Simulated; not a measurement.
# F4As2, r2SCAN: a self-consistent calculation at fixed positions

Program: an electronic-structure code (development build), plane waves with its own PAW datasets. The cell is a known structure type with other elements put in, then strained and with its atoms displaced. It was generated, and needn't be a real material.

## Input

Lengths are in Å, energies in eV and positions fractional. Keys for the starting density, mixing and convergence are left out.

```yaml
crystal:
  lattice:
    - [-0.023127, 3.531855, 3.570687]
    - [3.541976, -0.026407, 3.573967]
    - [3.47771, 3.470868, 0.037859]
  atoms:
    - { symbol: F, position: [0.622399, 0.594294, 0.633436] }
    - { symbol: F, position: [0.109812, 0.624903, 0.634787] }
    - { symbol: F, position: [0.615126, 0.640295, 0.129836] }
    - { symbol: F, position: [0.617423, 0.098792, 0.665784] }
    - { symbol: As, position: [0.00119, 0.977119, 0.997525] }
    - { symbol: As, position: [0.242243, 0.239558, 0.270911] }
kpoints:
  mp_grid: { grid: [5, 5, 5], shift: [0.5, 0.5, 0.0] }
magnetization:
  spin_polarized: false
scf:
  occupations: { method: fermi_dirac }
  lower_state_search: "off"
hamiltonian:
  pseudopotentials: { kind: paw }
  xc: r2scan
basis:
  ecutwfc: 500
```

## Result

- Free energy: -12956.9167 eV per cell, -2159.4861 eV per atom (its zero depends on the PAW datasets)
- Energy extrapolated to zero smearing: -12956.7979 eV per cell
- Valence electrons: 58
- k-points at the start of the run: 63
- Spin: not polarised

Electrons near each atom are the smooth valence density's integral over a sphere (radii in Å: F 0.96, As 1.40). The spheres may overlap, only waves up to 11 Å⁻¹ are summed, and the values aren't ionic charges.

| Atom | Electrons |
|---|---|
| F 1 | 6.51 |
| F 2 | 6.52 |
| F 3 | 6.51 |
| F 4 | 6.52 |
| As 5 | 13.14 |
| As 6 | 13.13 |

Long-wave Fourier components of the smooth valence density, as its integral over the cell times exp(-iG·r), in electrons:

| h k l | d, Å | Re | Im |
|---|---|---|---|
| 0 1 0 | 4.112 | 3.67 | -0.80 |
| 1 0 0 | 4.107 | 3.15 | -2.94 |
| 1 1 1 | 4.070 | 1.76 | 5.40 |
| 0 0 1 | 4.013 | 2.74 | -1.03 |
| 1 1 0 | 3.553 | -0.80 | 0.21 |
| 0 1 1 | 3.520 | 1.61 | 2.40 |
| 1 0 1 | 3.514 | -1.75 | 1.10 |
| 1 -1 0 | 2.518 | 17.3 | -1.45 |
| 1 2 1 | 2.516 | 17.3 | 0.12 |
| 2 1 1 | 2.511 | 17.5 | 0.10 |
| 1 0 -1 | 2.486 | 16.9 | 1.93 |
| 0 1 -1 | 2.486 | 17.2 | 2.59 |
| 1 1 2 | 2.457 | 16.7 | -1.41 |
| 2 2 1 | 2.147 | 16.1 | -8.94 |

This state isn't known to be the ground state.
